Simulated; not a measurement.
# Eu2Cl4, LDA +U: a self-consistent calculation at fixed positions

Program: an electronic-structure code (development build), plane waves with its own PAW datasets. The cell is a known structure type with other elements put in, at an estimated volume. It was generated, and needn't be a real material.

## Input

Lengths are in Å, energies in eV and positions fractional. Keys for the starting density, mixing and convergence are left out.

```yaml
crystal:
  lattice:
    - [3.52965449, 3.52965449, 0.0]
    - [-3.52965449, 3.52965449, 0.0]
    - [0.0, 0.0, 7.05930899]
  atoms:
    - { symbol: Eu, position: [0.0, 0.0, 0.0], spin: 7.0 }
    - { symbol: Eu, position: [0.5, 0.5, 0.5], spin: 7.0 }
    - { symbol: Cl, position: [0.5, 0.0, 0.25] }
    - { symbol: Cl, position: [0.0, 0.5, 0.75] }
    - { symbol: Cl, position: [0.5, 0.0, 0.75] }
    - { symbol: Cl, position: [0.0, 0.5, 0.25] }
kpoints:
  mp_grid: { grid: [4, 4, 3], shift: [0.0, 0.0, 0.0] }
magnetization:
  spin_polarized: true
scf:
  occupations: { method: gaussian, width: 0.0177 }
hamiltonian:
  pseudopotentials: { kind: paw }
  xc: lda
  hubbard:
    projectors: all-electron-ortho-atomic
    sites: [{ species: Eu, l: f, u_eff: 4.77 }]
basis:
  ecutwfc: 420
```

## Result

- Free energy: -21321.4381 eV per cell, -3553.5730 eV per atom (its zero depends on the PAW datasets)
- Energy extrapolated to zero smearing: -21321.4381 eV per cell
- Valence electrons: 62
- k-points at the start of the run: 12
- Spin: collinear
- Total spin moment of the cell: about 14.0 μB

Electrons near each atom are the smooth valence density's integral over a sphere (radii in Å: Eu 1.40, Cl 1.28). The spheres may overlap, only waves up to 11 Å⁻¹ are summed, and the values aren't ionic charges. The spin moments are the program's own, from other spheres that don't overlap.

| Atom | Electrons | Spin moment, μB |
|---|---|---|
| Eu 1 | 14.75 | 6.91 |
| Eu 2 | 14.75 | 6.91 |
| Cl 3 | 6.20 | -0.02 |
| Cl 4 | 6.20 | -0.02 |
| Cl 5 | 6.20 | -0.02 |
| Cl 6 | 6.20 | -0.02 |

Long-wave Fourier components of the smooth valence density, as the integral over the cell of the density times exp(-iG·r), in electrons:

| h k l | d, Å | Re | Im |
|---|---|---|---|
| 0 1 1 | 4.076 | 24.2 | 0.00 |
| 0 1 -1 | 4.076 | 24.2 | 0.00 |
| 1 0 1 | 4.076 | 24.2 | 0.00 |
| 1 0 -1 | 4.076 | 24.2 | 0.00 |
| 0 0 2 | 3.530 | 4.92 | 0.00 |
| 1 1 0 | 3.530 | 4.92 | 0.00 |
| 1 -1 0 | 3.530 | 4.92 | 0.00 |
| 1 1 2 | 2.496 | 26.7 | 0.00 |
| 1 1 -2 | 2.496 | 26.7 | 0.00 |
| 1 -1 2 | 2.496 | 26.7 | 0.00 |
| 1 -1 -2 | 2.496 | 26.7 | 0.00 |
| 0 2 0 | 2.496 | 26.7 | 0.00 |
| 2 0 0 | 2.496 | 26.7 | 0.00 |
| 0 1 3 | 2.128 | 13.4 | 0.00 |

This state isn't known to be the ground state.
